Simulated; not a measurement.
# Ca2Ti2O6, r2SCAN: a self-consistent calculation at fixed positions

Program: an electronic-structure code (development build), plane waves with its own PAW datasets. The cell matches entry 1567490 of the Crystallography Open Database, at 0.990 times its volume per atom.

## Input

Lengths are in Å, energies in eV and positions fractional. Keys for the starting density, mixing and convergence are left out.

```yaml
crystal:
  lattice:
    - [3.88370069, 0.0, 0.0]
    - [0.0, 3.88370069, 0.0]
    - [0.0, 0.0, 7.76740137]
  atoms:
    - { symbol: Ca, position: [0.0, 0.0, 0.0] }
    - { symbol: Ca, position: [0.0, 0.0, 0.5] }
    - { symbol: Ti, position: [0.5, 0.5, 0.25] }
    - { symbol: Ti, position: [0.5, 0.5, 0.75] }
    - { symbol: O, position: [0.0, 0.5, 0.25] }
    - { symbol: O, position: [0.0, 0.5, 0.75] }
    - { symbol: O, position: [0.5, 0.0, 0.25] }
    - { symbol: O, position: [0.5, 0.0, 0.75] }
    - { symbol: O, position: [0.5, 0.5, 0.0] }
    - { symbol: O, position: [0.5, 0.5, 0.5] }
kpoints:
  mp_grid: { grid: [5, 5, 3], shift: [0.0, 0.0, 0.5] }
magnetization:
  spin_polarized: false
scf:
  occupations: { method: gaussian, width: 0.1252 }
hamiltonian:
  pseudopotentials: { kind: paw }
  xc: r2scan
basis:
  ecutwfc: 500
```

## Result

- Free energy: -12081.7838 eV per cell, -1208.1784 eV per atom (its zero depends on the PAW datasets)
- Energy extrapolated to zero smearing: -12081.7838 eV per cell
- Valence electrons: 80
- k-points at the start of the run: 12
- Spin: not polarised

Electrons near each atom are the smooth valence density's integral over a sphere (radii in Å: Ca 1.40, Ti 1.40, O 0.95). The spheres may overlap, only waves up to 11 Å⁻¹ are summed, and the values aren't ionic charges.

| Atom | Electrons |
|---|---|
| Ca 1 | 8.31 |
| Ca 2 | 8.31 |
| Ti 3 | 12.10 |
| Ti 4 | 12.10 |
| O 5 | 5.77 |
| O 6 | 5.77 |
| O 7 | 5.77 |
| O 8 | 5.77 |
| O 9 | 5.77 |
| O 10 | 5.77 |

Long-wave Fourier components of the smooth valence density, as its integral over the cell times exp(-iG·r), in electrons:

| h k l | d, Å | Re | Im |
|---|---|---|---|
| 0 1 0 | 3.884 | -13.8 | 0.00 |
| 1 0 0 | 3.884 | -13.8 | 0.00 |
| 0 0 2 | 3.884 | -13.8 | 0.00 |
| 1 1 0 | 2.746 | 15.0 | 0.00 |
| 1 -1 0 | 2.746 | 15.0 | 0.00 |
| 0 1 2 | 2.746 | 15.0 | 0.00 |
| 0 1 -2 | 2.746 | 15.0 | 0.00 |
| 1 0 2 | 2.746 | 15.0 | 0.00 |
| 1 0 -2 | 2.746 | 15.0 | 0.00 |
| 1 1 2 | 2.242 | 18.6 | 0.00 |
| 1 1 -2 | 2.242 | 18.6 | 0.00 |
| 1 -1 2 | 2.242 | 18.6 | 0.00 |
| 1 -1 -2 | 2.242 | 18.6 | 0.00 |
| 0 2 0 | 1.942 | 33.5 | 0.00 |

This state isn't known to be the ground state.
